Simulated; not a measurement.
# Bi5SnCl2O8, r2SCAN: a self-consistent calculation at fixed positions

Program: an electronic-structure code (development build), plane waves with its own PAW datasets. The cell is a crystal's, with a point defect. It was generated, and needn't be a real material.

## Input

Lengths are in Å, energies in eV and positions fractional. Keys for the starting density, mixing and convergence are left out.

```yaml
crystal:
  lattice:
    - [0.043946, 5.546646, -0.0472]
    - [5.698353, 0.044318, -0.147795]
    - [-2.339357, 2.83067, -8.692164]
  atoms:
    - { symbol: Bi, position: [0.718943, 0.227964, 0.009264] }
    - { symbol: Bi, position: [0.29698, 0.764826, 0.015442] }
    - { symbol: Bi, position: [0.386118, 0.051288, 0.720056] }
    - { symbol: Bi, position: [0.053366, 0.468045, 0.312006] }
    - { symbol: Bi, position: [0.655441, 0.9277, 0.30041] }
    - { symbol: Sn, position: [0.919406, 0.540691, 0.693173] }
    - { symbol: Cl, position: [0.486362, 0.487169, 0.496441] }
    - { symbol: Cl, position: [0.007472, 0.984104, 0.491106] }
    - { symbol: O, position: [0.148865, 0.37757, 0.801] }
    - { symbol: O, position: [0.928832, 0.117268, 0.200659] }
    - { symbol: O, position: [0.865799, 0.609666, 0.185137] }
    - { symbol: O, position: [0.072641, 0.871582, 0.815961] }
    - { symbol: O, position: [0.611654, 0.504913, 0.888023] }
    - { symbol: O, position: [0.463886, 0.004762, 0.116232] }
    - { symbol: O, position: [0.369928, 0.485761, 0.1229] }
    - { symbol: O, position: [0.467547, 0.023635, 0.883768] }
kpoints:
  mp_grid: { grid: [4, 3, 2], shift: [0.5, 0.0, 0.0] }
magnetization:
  spin_polarized: false
scf:
  occupations: { method: fermi_dirac, width: 0.013 }
  lower_state_search: "off"
hamiltonian:
  pseudopotentials: { kind: paw }
  xc: r2scan
basis:
  ecutwfc: 500
```

## Result

- Free energy: -74804.6810 eV per cell, -4675.2926 eV per atom (its zero depends on the PAW datasets)
- Energy extrapolated to zero smearing: -74804.6777 eV per cell
- Valence electrons: 151
- k-points at the start of the run: 12
- Spin: not polarised

Electrons near each atom are the smooth valence density's integral over a sphere (radii in Å: Bi 1.40, Sn 1.40, Cl 1.28, O 0.95). The spheres may overlap, only waves up to 11 Å⁻¹ are summed, and the values aren't ionic charges.

| Atom | Electrons |
|---|---|
| Bi 1 | 12.70 |
| Bi 2 | 13.10 |
| Bi 3 | 13.43 |
| Bi 4 | 12.80 |
| Bi 5 | 12.93 |
| Sn 6 | 12.11 |
| Cl 7 | 6.22 |
| Cl 8 | 6.22 |
| O 9 | 5.65 |
| O 10 | 5.74 |
| O 11 | 5.77 |
| O 12 | 5.64 |
| O 13 | 5.71 |
| O 14 | 5.86 |
| O 15 | 5.75 |
| O 16 | 5.99 |

Long-wave Fourier components of the smooth valence density, as its integral over the cell times exp(-iG·r), in electrons:

| h k l | d, Å | Re | Im |
|---|---|---|---|
| 0 0 1 | 8.726 | 23.3 | -2.91 |
| 0 1 0 | 5.536 | 1.52 | 0.76 |
| 1 0 1 | 5.311 | -2.41 | -6.63 |
| 0 1 -1 | 5.277 | 1.56 | -2.21 |
| 1 0 0 | 5.260 | -1.95 | -0.19 |
| 0 0 2 | 4.363 | -16.0 | 0.61 |
| 0 1 1 | 4.240 | 8.08 | -0.69 |
| 1 0 2 | 4.048 | -21.5 | -0.26 |
| 1 1 0 | 3.997 | -12.7 | 0.23 |
| 1 0 -1 | 3.981 | -28.7 | 0.20 |
| 1 -1 1 | 3.940 | 11.1 | -2.94 |
| 0 1 -2 | 3.908 | 0.88 | -2.33 |
| 1 1 1 | 3.733 | 28.6 | -5.01 |
| 1 -1 0 | 3.652 | -28.6 | -2.79 |

This state isn't known to be the ground state.
